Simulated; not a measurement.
# K2F6RhNa, PBE: a self-consistent calculation at fixed positions

Program: an electronic-structure code (development build), plane waves with its own PAW datasets. The cell is strained, with displaced atoms. It was generated, and needn't be a real material.

## Input

Lengths are in Å, energies in eV and positions fractional. Keys for the starting density, mixing and convergence are left out.

```yaml
crystal:
  lattice:
    - [-0.000748, 4.205351, 4.209297]
    - [4.189805, 0.010784, 4.197766]
    - [4.191127, 4.195142, 0.009461]
  atoms:
    - { symbol: K, position: [0.245163, 0.216716, 0.259829] }
    - { symbol: K, position: [0.750836, 0.736811, 0.744787] }
    - { symbol: F, position: [0.738356, 0.258394, 0.238345] }
    - { symbol: F, position: [0.225312, 0.798496, 0.233767] }
    - { symbol: F, position: [0.246563, 0.726098, 0.776154] }
    - { symbol: F, position: [0.704204, 0.251635, 0.768263] }
    - { symbol: F, position: [0.304641, 0.193367, 0.789365] }
    - { symbol: F, position: [0.807623, 0.698328, 0.263085] }
    - { symbol: Rh, position: [0.005605, 0.001335, 0.981858] }
    - { symbol: Na, position: [0.489074, 0.504511, 0.489474] }
kpoints:
  mp_grid: { grid: [4, 4, 4], shift: [0.0, 0.5, 0.5] }
magnetization:
  spin_polarized: false
scf:
  occupations: { method: fermi_dirac }
  lower_state_search: "off"
hamiltonian:
  pseudopotentials: { kind: paw }
  xc: pbe
basis:
  ecutwfc: 420
```

## Result

- Free energy: -15820.9299 eV per cell, -1582.0930 eV per atom (its zero depends on the PAW datasets)
- Energy extrapolated to zero smearing: -15820.9289 eV per cell
- Valence electrons: 86
- k-points at the start of the run: 32
- Spin: not polarised

Electrons near each atom are the smooth valence density's integral over a sphere (radii in Å: K 1.40, F 0.96, Rh 1.40, Na 1.40). The spheres may overlap, only waves up to 11 Å⁻¹ are summed, and the values aren't ionic charges.

| Atom | Electrons |
|---|---|
| K 1 | 7.83 |
| K 2 | 7.82 |
| F 3 | 6.67 |
| F 4 | 6.70 |
| F 5 | 6.68 |
| F 6 | 6.66 |
| F 7 | 6.67 |
| F 8 | 6.66 |
| Rh 9 | 16.08 |
| Na 10 | 8.80 |

Long-wave Fourier components of the smooth valence density, as its integral over the cell times exp(-iG·r), in electrons:

| h k l | d, Å | Re | Im |
|---|---|---|---|
| 1 0 0 | 4.852 | 5.18 | -1.18 |
| 1 1 1 | 4.851 | 4.01 | 0.19 |
| 0 0 1 | 4.837 | 9.26 | 0.81 |
| 0 1 0 | 4.835 | 7.59 | -0.14 |
| 1 1 0 | 4.199 | 19.9 | -0.15 |
| 1 0 1 | 4.195 | 18.5 | -6.80 |
| 0 1 1 | 4.191 | 19.7 | 0.07 |
| 2 1 1 | 2.975 | 17.9 | 6.74 |
| 1 0 -1 | 2.967 | 15.9 | 2.18 |
| 1 2 1 | 2.965 | 15.5 | 0.09 |
| 1 1 2 | 2.965 | 15.2 | 0.13 |
| 1 -1 0 | 2.965 | 14.4 | -12.0 |
| 0 1 -1 | 2.960 | 17.3 | -3.02 |
| 2 1 0 | 2.535 | -0.41 | -2.09 |

This state isn't known to be the ground state.
